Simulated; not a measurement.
# Co5Gd, a composed functional: a self-consistent calculation at fixed positions

Program: an electronic-structure code (development build), plane waves with its own PAW datasets. The cell is a known structure type with other elements put in, at an estimated volume. It was generated, and needn't be a real material.

## Input

Lengths are in Å, energies in eV and positions fractional. Keys for the starting density, mixing and convergence are left out.

```yaml
crystal:
  lattice:
    - [2.423816, 4.198168, 0.0]
    - [-2.423816, 4.198168, 0.0]
    - [0.0, 0.0, 4.049546]
  atoms:
    - { symbol: Co, position: [0.5, 0.5, 0.5] }
    - { symbol: Co, position: [0.5, 0.0, 0.5] }
    - { symbol: Co, position: [0.0, 0.5, 0.5] }
    - { symbol: Co, position: [0.3333, 0.3334, 0.0] }
    - { symbol: Co, position: [0.6666, 0.6667, 0.0] }
    - { symbol: Gd, position: [0.0, 0.0, 0.0] }
kpoints:
  mp_grid: { grid: [4, 4, 5], shift: [0.0, 0.0, 0.0] }
magnetization:
  spin_polarized: false
scf:
  occupations: { method: fermi_dirac }
  lower_state_search: "off"
hamiltonian:
  pseudopotentials: { kind: paw }
  xc: { exchange: rpw86, correlation: pbe }
basis:
  ecutwfc: 420
```

## Result

- Free energy: -35151.0097 eV per cell, -5858.5016 eV per atom (its zero depends on the PAW datasets)
- Energy extrapolated to zero smearing: -35150.4734 eV per cell
- Valence electrons: 103
- k-points at the start of the run: 21
- Spin: not polarised

Electrons near each atom are the smooth valence density's integral over a sphere (radii in Å: Co 1.39, Gd 1.40). The spheres may overlap, only waves up to 11 Å⁻¹ are summed, and the values aren't ionic charges.

| Atom | Electrons |
|---|---|
| Co 1 | 16.95 |
| Co 2 | 16.95 |
| Co 3 | 16.95 |
| Co 4 | 16.94 |
| Co 5 | 16.94 |
| Gd 6 | 16.02 |

Long-wave Fourier components of the smooth valence density, as its integral over the cell times exp(-iG·r), in electrons:

| h k l | d, Å | Re | Im |
|---|---|---|---|
| 0 1 0 | 4.198 | -15.6 | 0.00 |
| 1 0 0 | 4.198 | -15.6 | 0.00 |
| 1 1 0 | 4.198 | -15.6 | 0.00 |
| 0 0 1 | 4.050 | -1.22 | 0.00 |
| 0 1 1 | 2.915 | 10.2 | 0.00 |
| 0 1 -1 | 2.915 | 10.2 | 0.00 |
| 1 0 1 | 2.915 | 10.2 | 0.00 |
| 1 0 -1 | 2.915 | 10.2 | 0.00 |
| 1 1 1 | 2.915 | 10.2 | 0.00 |
| 1 1 -1 | 2.915 | 10.2 | 0.00 |
| 1 -1 0 | 2.424 | 19.5 | 0.01 |
| 1 2 0 | 2.424 | 19.5 | -0.01 |
| 2 1 0 | 2.424 | 19.5 | 0.01 |
| 0 2 0 | 2.099 | 26.9 | 0.01 |

This state isn't known to be the ground state.
